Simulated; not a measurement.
# O4Rh2, HSE06: a self-consistent calculation at fixed positions

Program: an electronic-structure code (development build), plane waves with its own PAW datasets. The cell is strained, with displaced atoms. It was generated, and needn't be a real material.

## Input

Lengths are in Å, energies in eV and positions fractional. Keys for the starting density, mixing and convergence are left out.

```yaml
crystal:
  lattice:
    - [4.405286, 0.102444, -0.018702]
    - [0.102444, 4.394198, 0.009431]
    - [-0.012874, 0.006492, 3.052384]
  atoms:
    - { symbol: O, position: [0.294022, 0.277853, 0.006003] }
    - { symbol: O, position: [0.205681, 0.826695, 0.475504] }
    - { symbol: O, position: [0.70722, 0.7078, 0.986821] }
    - { symbol: O, position: [0.804735, 0.217477, 0.5307] }
    - { symbol: Rh, position: [0.001836, 0.996263, 0.995151], spin: 1.0 }
    - { symbol: Rh, position: [0.497608, 0.497364, 0.492611], spin: 1.0 }
kpoints:
  mp_grid: { grid: [4, 4, 6], shift: [0, 0, 0] }
magnetization:
  spin_polarized: true
scf:
  occupations: { method: cold, width: 0.143 }
hamiltonian:
  pseudopotentials: { kind: paw }
  xc: hse06
basis:
  ecutwfc: 420
```

## Result

- Free energy: -15071.9221 eV per cell, -2511.9870 eV per atom (its zero depends on the PAW datasets)
- Energy extrapolated to zero smearing: -15071.9228 eV per cell
- Valence electrons: 58
- k-points at the start of the run: 52
- Spin: collinear
- Total spin moment of the cell: about 2.0 μB

Electrons near each atom are the smooth valence density's integral over a sphere (radii in Å: O 0.95, Rh 1.40). The spheres may overlap, only waves up to 11 Å⁻¹ are summed, and the values aren't ionic charges. The spin moments are the program's own, from other spheres that don't overlap.

| Atom | Electrons | Spin moment, μB |
|---|---|---|
| O 1 | 5.78 | 0.19 |
| O 2 | 5.87 | 0.17 |
| O 3 | 5.76 | 0.20 |
| O 4 | 5.86 | 0.22 |
| Rh 5 | 17.58 | 0.47 |
| Rh 6 | 17.14 | 0.41 |

Long-wave Fourier components of the smooth valence density, as its integral over the cell times exp(-iG·r), in electrons:

| h k l | d, Å | Re | Im |
|---|---|---|---|
| 1 0 0 | 4.402 | 0.36 | -0.45 |
| 0 1 0 | 4.391 | 1.19 | -0.50 |
| 1 1 0 | 3.183 | 22.8 | -1.42 |
| 0 0 1 | 3.052 | 0.12 | 0.20 |
| 1 -1 0 | 3.038 | 22.9 | -1.57 |
| 1 0 -1 | 2.518 | 15.1 | -0.58 |
| 0 1 1 | 2.512 | 14.3 | 1.09 |
| 0 1 -1 | 2.501 | 12.7 | 0.09 |
| 1 0 1 | 2.498 | 11.6 | 0.86 |
| 1 1 -1 | 2.206 | -12.8 | 0.87 |
| 2 0 0 | 2.201 | 4.02 | 0.46 |
| 1 1 1 | 2.200 | -12.3 | 0.64 |
| 0 2 0 | 2.195 | 4.13 | 1.49 |
| 1 -1 -1 | 2.163 | 12.5 | 0.15 |

This state isn't known to be the ground state.
